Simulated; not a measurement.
# Ba2YO6Re, PBE: a self-consistent calculation at fixed positions

Program: an electronic-structure code (development build), plane waves with its own PAW datasets. The cell is strained, with displaced atoms. It was generated, and needn't be a real material.

## Input

Lengths are in Å, energies in eV and positions fractional. Keys for the starting density, mixing and convergence are left out.

```yaml
crystal:
  lattice:
    - [-0.11648, 4.248255, 4.338876]
    - [4.011409, 0.162615, 4.059781]
    - [4.160084, 4.117835, 0.01394]
  atoms:
    - { symbol: Ba, position: [0.245343, 0.258252, 0.250671] }
    - { symbol: Ba, position: [0.767646, 0.724699, 0.756613] }
    - { symbol: "Y", position: [0.494006, 0.498029, 0.509713] }
    - { symbol: O, position: [0.756904, 0.242575, 0.23209] }
    - { symbol: O, position: [0.238568, 0.754144, 0.260885] }
    - { symbol: O, position: [0.247153, 0.739786, 0.768019] }
    - { symbol: O, position: [0.748199, 0.238418, 0.765016] }
    - { symbol: O, position: [0.251976, 0.243901, 0.73337] }
    - { symbol: O, position: [0.759721, 0.757672, 0.243021] }
    - { symbol: Re, position: [0.000197, 0.015841, 0.990977] }
kpoints:
  mp_grid: { grid: [4, 4, 4], shift: [0.0, 0.5, 0.0] }
magnetization:
  spin_polarized: false
scf:
  occupations: { method: fermi_dirac }
  lower_state_search: "off"
hamiltonian:
  pseudopotentials: { kind: paw }
  xc: pbe
basis:
  ecutwfc: 420
```

## Result

- Free energy: -30030.7051 eV per cell, -3003.0705 eV per atom (its zero depends on the PAW datasets)
- Energy extrapolated to zero smearing: -30030.6164 eV per cell
- Valence electrons: 82
- k-points at the start of the run: 32
- Spin: not polarised

Electrons near each atom are the smooth valence density's integral over a sphere (radii in Å: Ba 1.40, Y 1.40, O 0.95, Re 1.40). The spheres may overlap, only waves up to 11 Å⁻¹ are summed, and the values aren't ionic charges.

| Atom | Electrons |
|---|---|
| Ba 1 | 7.40 |
| Ba 2 | 7.41 |
| Y 3 | 9.63 |
| O 4 | 5.73 |
| O 5 | 5.71 |
| O 6 | 5.72 |
| O 7 | 5.74 |
| O 8 | 5.72 |
| O 9 | 5.67 |
| Re 10 | 13.99 |

Long-wave Fourier components of the smooth valence density, as its integral over the cell times exp(-iG·r), in electrons:

| h k l | d, Å | Re | Im |
|---|---|---|---|
| 1 0 0 | 4.985 | 5.37 | -0.37 |
| 1 1 1 | 4.806 | 5.47 | -0.32 |
| 0 0 1 | 4.782 | 4.72 | 1.04 |
| 0 1 0 | 4.560 | 2.95 | -1.17 |
| 1 1 0 | 4.178 | 17.2 | 0.73 |
| 0 1 1 | 4.138 | 17.3 | -1.60 |
| 1 0 1 | 4.094 | 17.2 | 1.77 |
| 1 0 -1 | 3.039 | 11.5 | 2.19 |
| 2 1 1 | 3.034 | 11.5 | -0.51 |
| 1 1 2 | 2.926 | 10.8 | 0.95 |
| 1 -1 0 | 2.894 | 10.3 | 0.46 |
| 1 2 1 | 2.850 | 10.1 | -1.86 |
| 0 1 -1 | 2.826 | 9.73 | -0.09 |
| 2 1 0 | 2.608 | 2.12 | -1.04 |

This state isn't known to be the ground state.
